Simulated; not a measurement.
# LuS, BLYP: a self-consistent calculation at fixed positions

Program: an electronic-structure code (development build), plane waves with its own PAW datasets. The cell is a known structure type with other elements put in, then strained and with its atoms displaced. It was generated, and needn't be a real material.

## Input

Lengths are in Å, energies in eV and positions fractional. Keys for the starting density, mixing and convergence are left out.

```yaml
crystal:
  lattice:
    - [3.815679, 0.001518, 0.004302]
    - [0.001518, 3.931611, -0.014141]
    - [0.004302, -0.014141, 3.936062]
  atoms:
    - { symbol: Lu, position: [0.023658, 0.023135, 0.95589] }
    - { symbol: S, position: [0.45195, 0.583046, 0.480293] }
kpoints:
  mp_grid: { grid: [5, 5, 5], shift: [0.0, 0.5, 0.0] }
magnetization:
  spin_polarized: false
scf:
  occupations: { method: fermi_dirac }
  lower_state_search: "off"
hamiltonian:
  pseudopotentials: { kind: paw }
  xc: blyp
basis:
  ecutwfc: 420
```

## Result

- Free energy: -15664.1986 eV per cell, -7832.0993 eV per atom (its zero depends on the PAW datasets)
- Energy extrapolated to zero smearing: -15664.1627 eV per cell
- Valence electrons: 31
- k-points at the start of the run: 63
- Spin: not polarised

Electrons near each atom are the smooth valence density's integral over a sphere (radii in Å: Lu 1.40, S 1.32). The spheres may overlap, only waves up to 11 Å⁻¹ are summed, and the values aren't ionic charges.

| Atom | Electrons |
|---|---|
| Lu 1 | 22.61 |
| S 2 | 5.15 |

Long-wave Fourier components of the smooth valence density, as the integral over the cell of the density times exp(-iG·r), in electrons:

| h k l | d, Å | Re | Im |
|---|---|---|---|
| 0 0 1 | 3.936 | 14.9 | 4.88 |
| 0 1 0 | 3.932 | 16.0 | -0.88 |
| 1 0 0 | 3.816 | 15.4 | -4.00 |
| 0 1 -1 | 2.792 | 16.8 | -8.12 |
| 0 1 1 | 2.772 | 18.3 | 1.27 |
| 1 0 1 | 2.743 | 18.1 | 2.98 |
| 1 1 0 | 2.739 | 17.6 | -5.17 |
| 1 -1 0 | 2.737 | 17.6 | 1.55 |
| 1 0 -1 | 2.737 | 16.9 | -6.29 |
| 1 -1 1 | 2.254 | 12.8 | 2.83 |
| 1 1 -1 | 2.252 | 10.7 | -7.18 |
| 1 1 1 | 2.245 | 12.8 | -0.12 |
| 1 -1 -1 | 2.240 | 12.5 | -4.61 |
| 0 0 2 | 1.968 | 11.2 | 6.71 |

This state isn't known to be the ground state.
